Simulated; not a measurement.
# Nd2Rh4Ge4, PBE: a self-consistent calculation at fixed positions

Program: an electronic-structure code (development build), plane waves with its own PAW datasets. The cell matches entry 1526433 of the Crystallography Open Database, at 1.008 times its volume per atom.

## Input

Lengths are in Å, energies in eV and positions fractional. Keys for the starting density, mixing and convergence are left out.

```yaml
crystal:
  lattice:
    - [-4.16331052, 4.16331052, 10.38872788]
    - [2.08165526, -2.08165526, 5.19436394]
    - [2.08165526, 2.08165526, -5.19436394]
  atoms:
    - { symbol: Nd, position: [0.0, 0.0, 0.0] }
    - { symbol: Nd, position: [0.5, 0.0, 0.0] }
    - { symbol: Rh, position: [0.375, 0.25, 0.5] }
    - { symbol: Rh, position: [0.875, 0.25, 0.5] }
    - { symbol: Rh, position: [0.125, 0.75, 0.5] }
    - { symbol: Rh, position: [0.625, 0.75, 0.5] }
    - { symbol: Ge, position: [0.18775, 0.3755, 0.0] }
    - { symbol: Ge, position: [0.68775, 0.3755, 0.0] }
    - { symbol: Ge, position: [0.31225, 0.6245, 0.0] }
    - { symbol: Ge, position: [0.81225, 0.6245, 0.0] }
kpoints:
  mp_grid: { grid: [3, 5, 6], shift: [0.5, 0.0, 0.5] }
magnetization:
  spin_polarized: true
scf:
  occupations: { method: fermi_dirac, width: 0.1392 }
hamiltonian:
  pseudopotentials: { kind: paw }
  xc: pbe
basis:
  ecutwfc: 420
```

## Result

- Free energy: -57462.3368 eV per cell, -5746.2337 eV per atom (its zero depends on the PAW datasets)
- Energy extrapolated to zero smearing: -57461.9432 eV per cell
- Valence electrons: 152
- k-points at the start of the run: 45
- Spin: collinear
- Total spin moment of the cell: about 6.9 μB

Electrons near each atom are the smooth valence density's integral over a sphere (radii in Å: Nd 1.40, Rh 1.40, Ge 1.40). The spheres may overlap, only waves up to 11 Å⁻¹ are summed, and the values aren't ionic charges. The spin moments are the program's own, from other spheres that don't overlap.

| Atom | Electrons | Spin moment, μB |
|---|---|---|
| Nd 1 | 11.60 | 3.30 |
| Nd 2 | 11.60 | 3.30 |
| Rh 3 | 16.48 | -0.01 |
| Rh 4 | 16.48 | -0.01 |
| Rh 5 | 16.48 | -0.01 |
| Rh 6 | 16.48 | -0.01 |
| Ge 7 | 13.41 | 0.00 |
| Ge 8 | 13.41 | 0.00 |
| Ge 9 | 13.41 | 0.00 |
| Ge 10 | 13.41 | 0.00 |

Long-wave Fourier components of the smooth valence density, as its integral over the cell times exp(-iG·r), in electrons:

| h k l | d, Å | Re | Im |
|---|---|---|---|
| 2 1 -1 | 5.194 | -36.5 | 0.00 |
| 0 1 0 | 3.865 | -13.9 | 0.00 |
| 0 1 -1 | 3.865 | -13.9 | 0.00 |
| 2 0 0 | 3.865 | -13.9 | 0.00 |
| 2 0 -1 | 3.865 | -13.9 | 0.00 |
| 0 0 1 | 2.944 | 8.81 | 0.00 |
| 2 -1 0 | 2.944 | 8.80 | 0.00 |
| 2 2 -2 | 2.662 | 36.3 | 0.00 |
| 2 2 -1 | 2.662 | 36.3 | 0.00 |
| 4 1 -2 | 2.662 | 36.3 | 0.00 |
| 4 1 -1 | 2.662 | 36.3 | 0.00 |
| 4 2 -2 | 2.597 | 12.3 | 0.00 |
| 0 2 -1 | 2.561 | 47.5 | 0.00 |
| 2 1 0 | 2.561 | 47.5 | 0.00 |

This state isn't known to be the ground state. An open f shell has many self-consistent states, and a run often ends in a higher one.
